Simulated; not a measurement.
# TiNaS2, HSE06: a self-consistent calculation at fixed positions

Program: an electronic-structure code (development build), plane waves with its own PAW datasets. The cell matches entry 1538532 of the Crystallography Open Database, at 0.974 times its volume per atom.

## Input

Lengths are in Å, energies in eV and positions fractional. Keys for the starting density, mixing and convergence are left out.

```yaml
crystal:
  lattice:
    - [1.719135, 2.977627, 0.0]
    - [-1.719135, 2.977627, 0.0]
    - [-1.719135, 0.992539, 6.799232]
  atoms:
    - { symbol: Ti, position: [0.0, 0.0, 0.0], spin: 1.0 }
    - { symbol: Na, position: [0.5, 0.0, 0.5], spin: 0.0 }
    - { symbol: S, position: [0.274, 0.452, 0.822], spin: 0.0 }
    - { symbol: S, position: [0.726, 0.548, 0.178], spin: 0.0 }
kpoints:
  mp_grid: { grid: [6, 6, 3], shift: [0, 0, 0] }
magnetization:
  spin_polarized: true
scf:
  occupations: { method: fermi_dirac }
hamiltonian:
  pseudopotentials: { kind: paw }
  xc: hse06
basis:
  ecutwfc: 420
```

## Result

- Free energy: -5795.8299 eV per cell, -1448.9575 eV per atom (its zero depends on the PAW datasets)
- Energy extrapolated to zero smearing: -5795.8288 eV per cell
- Valence electrons: 33
- k-points at the start of the run: 34
- Spin: collinear
- Total spin moment of the cell: about 1.0 μB

Electrons near each atom are the smooth valence density's integral over a sphere (radii in Å: Ti 1.40, Na 1.40, S 1.32). The spheres may overlap, only waves up to 11 Å⁻¹ are summed, and the values aren't ionic charges. The spin moments are the program's own, from other spheres that don't overlap.

| Atom | Electrons | Spin moment, μB |
|---|---|---|
| Ti 1 | 11.51 | 0.69 |
| Na 2 | 8.25 | 0.01 |
| S 3 | 5.66 | 0.00 |
| S 4 | 5.66 | 0.00 |

Long-wave Fourier components of the smooth valence density, as its integral over the cell times exp(-iG·r), in electrons:

| h k l | d, Å | Re | Im |
|---|---|---|---|
| 0 0 1 | 6.799 | 6.94 | 0.00 |
| 0 0 2 | 3.400 | 10.8 | 0.00 |
| 0 1 1 | 2.946 | -0.17 | 0.00 |
| 1 0 0 | 2.946 | -0.17 | 0.00 |
| 1 1 0 | 2.946 | -0.17 | 0.00 |
| 0 1 0 | 2.858 | 8.82 | 0.00 |
| 1 0 -1 | 2.858 | 8.82 | 0.00 |
| 1 1 1 | 2.858 | 8.82 | 0.00 |
| 1 0 1 | 2.571 | 15.8 | 0.00 |
| 1 1 -1 | 2.571 | 15.8 | 0.00 |
| 0 1 2 | 2.571 | 15.8 | 0.00 |
| 1 0 -2 | 2.405 | -2.32 | 0.00 |
| 1 1 2 | 2.405 | -2.32 | 0.00 |
| 0 1 -1 | 2.405 | -2.32 | 0.00 |

This state isn't known to be the ground state. A hybrid can settle in a wrong state on a partly filled d or f shell, so these values are doubtful.
